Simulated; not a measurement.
# S6Zn6B2, PBE: a self-consistent calculation at fixed positions

Program: an electronic-structure code (development build), plane waves with its own PAW datasets. The cell is a known structure type with other elements put in, then strained and with its atoms displaced. It was generated, and needn't be a real material.

## Input

Lengths are in Å, energies in eV and positions fractional. Keys for the starting density, mixing and convergence are left out.

```yaml
crystal:
  lattice:
    - [4.862496, -0.074514, 0.152226]
    - [-0.132753, 8.953437, 0.235497]
    - [-0.659855, 0.173753, 5.777379]
  atoms:
    - { symbol: S, position: [0.673807, 0.257147, 0.430751] }
    - { symbol: S, position: [0.3189, 0.744308, 0.571028] }
    - { symbol: Zn, position: [0.718449, 0.55076, 0.323032] }
    - { symbol: Zn, position: [0.257525, 0.051179, 0.670407] }
    - { symbol: Zn, position: [0.273388, 0.441451, 0.67475] }
    - { symbol: Zn, position: [0.741962, 0.938444, 0.33101] }
    - { symbol: B, position: [0.403123, 0.253971, 0.259558] }
    - { symbol: B, position: [0.60284, 0.741396, 0.750858] }
    - { symbol: S, position: [0.235436, 0.090951, 0.17318] }
    - { symbol: S, position: [0.774979, 0.588342, 0.838725] }
    - { symbol: S, position: [0.760264, 0.912803, 0.823508] }
    - { symbol: S, position: [0.245167, 0.411106, 0.161904] }
    - { symbol: Zn, position: [0.826871, 0.243597, 0.990615] }
    - { symbol: Zn, position: [0.174204, 0.745285, 0.045996] }
kpoints:
  mp_grid: { grid: [4, 2, 3], shift: [0.0, 0.0, 0.0] }
magnetization:
  spin_polarized: false
scf:
  occupations: { method: fermi_dirac }
  lower_state_search: "off"
hamiltonian:
  pseudopotentials: { kind: paw }
  xc: pbe
basis:
  ecutwfc: 420
```

## Result

- Free energy: -25635.3860 eV per cell, -1831.0990 eV per atom (its zero depends on the PAW datasets)
- Energy extrapolated to zero smearing: -25635.2991 eV per cell
- Valence electrons: 114
- k-points at the start of the run: 14
- Spin: not polarised

Electrons near each atom are the smooth valence density's integral over a sphere (radii in Å: S 1.32, Zn 1.40, B 1.15). The spheres may overlap, only waves up to 11 Å⁻¹ are summed, and the values aren't ionic charges.

| Atom | Electrons |
|---|---|
| S 1 | 5.72 |
| S 2 | 5.60 |
| Zn 3 | 10.87 |
| Zn 4 | 10.82 |
| Zn 5 | 10.85 |
| Zn 6 | 10.83 |
| B 7 | 4.17 |
| B 8 | 3.98 |
| S 9 | 5.53 |
| S 10 | 5.63 |
| S 11 | 5.49 |
| S 12 | 5.63 |
| Zn 13 | 10.92 |
| Zn 14 | 10.88 |

Long-wave Fourier components of the smooth valence density, as its integral over the cell times exp(-iG·r), in electrons:

| h k l | d, Å | Re | Im |
|---|---|---|---|
| 0 1 0 | 8.940 | -0.64 | 0.06 |
| 0 0 1 | 5.789 | 1.55 | -2.34 |
| 0 1 1 | 4.987 | -1.25 | 0.20 |
| 1 0 0 | 4.847 | -1.02 | -0.19 |
| 0 1 -1 | 4.741 | -0.48 | -0.98 |
| 0 2 0 | 4.470 | 5.42 | 0.24 |
| 1 -1 0 | 4.306 | 2.07 | 0.10 |
| 1 1 0 | 4.218 | 2.94 | 0.57 |
| 1 0 -1 | 3.874 | -4.16 | 0.55 |
| 0 2 1 | 3.637 | -21.7 | 0.10 |
| 1 -1 -1 | 3.631 | -9.61 | -0.15 |
| 1 0 1 | 3.576 | 31.7 | 0.29 |
| 1 1 -1 | 3.483 | 8.39 | 2.53 |
| 0 2 -1 | 3.447 | -21.9 | -4.55 |

This state isn't known to be the ground state.
